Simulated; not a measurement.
# Cr2Mn2F10, a composed functional: a self-consistent calculation at fixed positions

Program: an electronic-structure code (development build), plane waves with its own PAW datasets. The cell matches entry 1000160 of the Crystallography Open Database, at 1.041 times its volume per atom.

## Input

Lengths are in Å, energies in eV and positions fractional. Keys for the starting density, mixing and convergence are left out.

```yaml
crystal:
  lattice:
    - [4.4880618, 3.18816586, 0.0]
    - [4.4880618, -3.18816586, 0.0]
    - [3.21598819, 0.0, -6.75459383]
  atoms:
    - { symbol: Cr, position: [0.0, 0.0, 0.0] }
    - { symbol: Cr, position: [0.0, 0.0, 0.5] }
    - { symbol: Mn, position: [0.4993, 0.5007, 0.75] }
    - { symbol: Mn, position: [0.5007, 0.4993, 0.25] }
    - { symbol: F, position: [0.8943, 0.1057, 0.75] }
    - { symbol: F, position: [0.1057, 0.8943, 0.25] }
    - { symbol: F, position: [0.7407, 0.3203, 0.0293] }
    - { symbol: F, position: [0.6797, 0.2593, 0.4707] }
    - { symbol: F, position: [0.2593, 0.6797, 0.9707] }
    - { symbol: F, position: [0.3203, 0.7407, 0.5293] }
    - { symbol: F, position: [0.2853, 0.2079, 0.897] }
    - { symbol: F, position: [0.7921, 0.7147, 0.603] }
    - { symbol: F, position: [0.7147, 0.7921, 0.103] }
    - { symbol: F, position: [0.2079, 0.2853, 0.397] }
kpoints:
  mp_grid: { grid: [4, 4, 3], shift: [0.5, 0.5, 0.5] }
magnetization:
  spin_polarized: false
scf:
  occupations: { method: cold, width: 0.0234 }
  lower_state_search: "off"
hamiltonian:
  pseudopotentials: { kind: paw }
  xc: { exchange: { slater: 0.77, b88: 0.23 }, correlation: pbe }
basis:
  ecutwfc: 420
```

## Result

- Free energy: -22201.6458 eV per cell, -1585.8318 eV per atom (its zero depends on the PAW datasets)
- Energy extrapolated to zero smearing: -22201.6461 eV per cell
- Valence electrons: 128
- k-points at the start of the run: 16
- Spin: not polarised

Electrons near each atom are the smooth valence density's integral over a sphere (radii in Å: Cr 1.40, Mn 1.40, F 0.96). The spheres may overlap, only waves up to 11 Å⁻¹ are summed, and the values aren't ionic charges.

| Atom | Electrons |
|---|---|
| Cr 1 | 13.91 |
| Cr 2 | 13.91 |
| Mn 3 | 14.13 |
| Mn 4 | 14.13 |
| F 5 | 6.66 |
| F 6 | 6.66 |
| F 7 | 6.66 |
| F 8 | 6.66 |
| F 9 | 6.66 |
| F 10 | 6.66 |
| F 11 | 6.62 |
| F 12 | 6.62 |
| F 13 | 6.62 |
| F 14 | 6.62 |

Long-wave Fourier components of the smooth valence density, as its integral over the cell times exp(-iG·r), in electrons:

| h k l | d, Å | Re | Im |
|---|---|---|---|
| 0 1 0 | 5.011 | 2.28 | 0.00 |
| 1 0 0 | 5.011 | 2.28 | 0.00 |
| 0 1 1 | 4.661 | 3.48 | 0.00 |
| 1 0 1 | 4.661 | -3.48 | 0.00 |
| 1 1 0 | 4.052 | 55.2 | 0.00 |
| 0 1 -1 | 3.593 | -2.66 | 0.00 |
| 1 0 -1 | 3.593 | 2.66 | 0.00 |
| 1 1 2 | 3.415 | -2.23 | 0.00 |
| 0 0 2 | 3.377 | 14.0 | 0.00 |
| 0 1 2 | 3.226 | 48.1 | 0.00 |
| 1 0 2 | 3.226 | 48.1 | 0.00 |
| 1 -1 0 | 3.188 | 43.2 | 0.00 |
| 1 -1 1 | 2.883 | -6.45 | 0.00 |
| 1 -1 -1 | 2.883 | 6.45 | 0.00 |

This state isn't known to be the ground state.
